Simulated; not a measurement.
# Li4S2C8, r2SCAN: a self-consistent calculation at fixed positions

Program: an electronic-structure code (development build), plane waves with its own PAW datasets. The cell is a known structure type with other elements put in, then strained and with its atoms displaced. It was generated, and needn't be a real material.

## Input

Lengths are in Å, energies in eV and positions fractional. Keys for the starting density, mixing and convergence are left out.

```yaml
crystal:
  lattice:
    - [2.6111, 3.849187, -0.023518]
    - [2.602944, -3.843691, 0.062767]
    - [-0.044271, 0.065584, -5.883213]
  atoms:
    - { symbol: Li, position: [0.510323, 0.496898, 0.99559] }
    - { symbol: Li, position: [0.497845, 0.499889, 0.500931] }
    - { symbol: Li, position: [0.192436, 0.800468, 0.746934] }
    - { symbol: Li, position: [0.800482, 0.194499, 0.249251] }
    - { symbol: S, position: [0.852265, 0.136241, 0.745515] }
    - { symbol: S, position: [0.135663, 0.854162, 0.247495] }
    - { symbol: C, position: [0.253954, 0.749288, 0.437784] }
    - { symbol: C, position: [0.753537, 0.244527, 0.943479] }
    - { symbol: C, position: [0.74922, 0.241918, 0.555969] }
    - { symbol: C, position: [0.242749, 0.751058, 0.051727] }
    - { symbol: C, position: [0.736921, 0.808247, 0.754725] }
    - { symbol: C, position: [0.261962, 0.185774, 0.256694] }
    - { symbol: C, position: [0.818141, 0.738206, 0.25862] }
    - { symbol: C, position: [0.180704, 0.259023, 0.752607] }
kpoints:
  mp_grid: { grid: [4, 4, 3], shift: [0.0, 0.5, 0.5] }
magnetization:
  spin_polarized: false
scf:
  occupations: { method: fermi_dirac }
  lower_state_search: "off"
hamiltonian:
  pseudopotentials: { kind: paw }
  xc: r2scan
basis:
  ecutwfc: 500
```

## Result

- Free energy: -4602.7599 eV per cell, -328.7686 eV per atom (its zero depends on the PAW datasets)
- Energy extrapolated to zero smearing: -4602.6887 eV per cell
- Valence electrons: 56
- k-points at the start of the run: 24
- Spin: not polarised

Electrons near each atom are the smooth valence density's integral over a sphere (radii in Å: Li 1.40, S 1.32, C 1.06). The spheres may overlap, only waves up to 11 Å⁻¹ are summed, and the values aren't ionic charges.

| Atom | Electrons |
|---|---|
| Li 1 | 3.94 |
| Li 2 | 4.04 |
| Li 3 | 3.92 |
| Li 4 | 3.94 |
| S 5 | 9.81 |
| S 6 | 9.81 |
| C 7 | 4.20 |
| C 8 | 4.29 |
| C 9 | 4.30 |
| C 10 | 4.29 |
| C 11 | 4.25 |
| C 12 | 4.20 |
| C 13 | 4.35 |
| C 14 | 4.23 |

Long-wave Fourier components of the smooth valence density, as its integral over the cell times exp(-iG·r), in electrons:

| h k l | d, Å | Re | Im |
|---|---|---|---|
| 0 0 1 | 5.882 | -0.19 | 0.05 |
| 1 0 0 | 4.320 | 3.99 | 0.41 |
| 0 1 0 | 4.311 | 3.93 | 0.18 |
| 1 -1 0 | 3.846 | -1.64 | -0.08 |
| 0 1 -1 | 3.519 | -5.29 | 0.06 |
| 1 0 1 | 3.482 | -5.06 | -0.15 |
| 1 0 -1 | 3.482 | 5.44 | 0.20 |
| 0 1 1 | 3.436 | 5.04 | 0.15 |
| 1 -1 1 | 3.252 | -8.25 | -0.20 |
| 1 -1 -1 | 3.186 | 7.74 | -0.38 |
| 0 0 2 | 2.941 | -7.23 | 0.70 |
| 1 1 0 | 2.607 | 11.8 | 0.41 |
| 0 1 -2 | 2.458 | -7.53 | -0.06 |
| 1 0 2 | 2.431 | -7.77 | -0.18 |

This state isn't known to be the ground state.
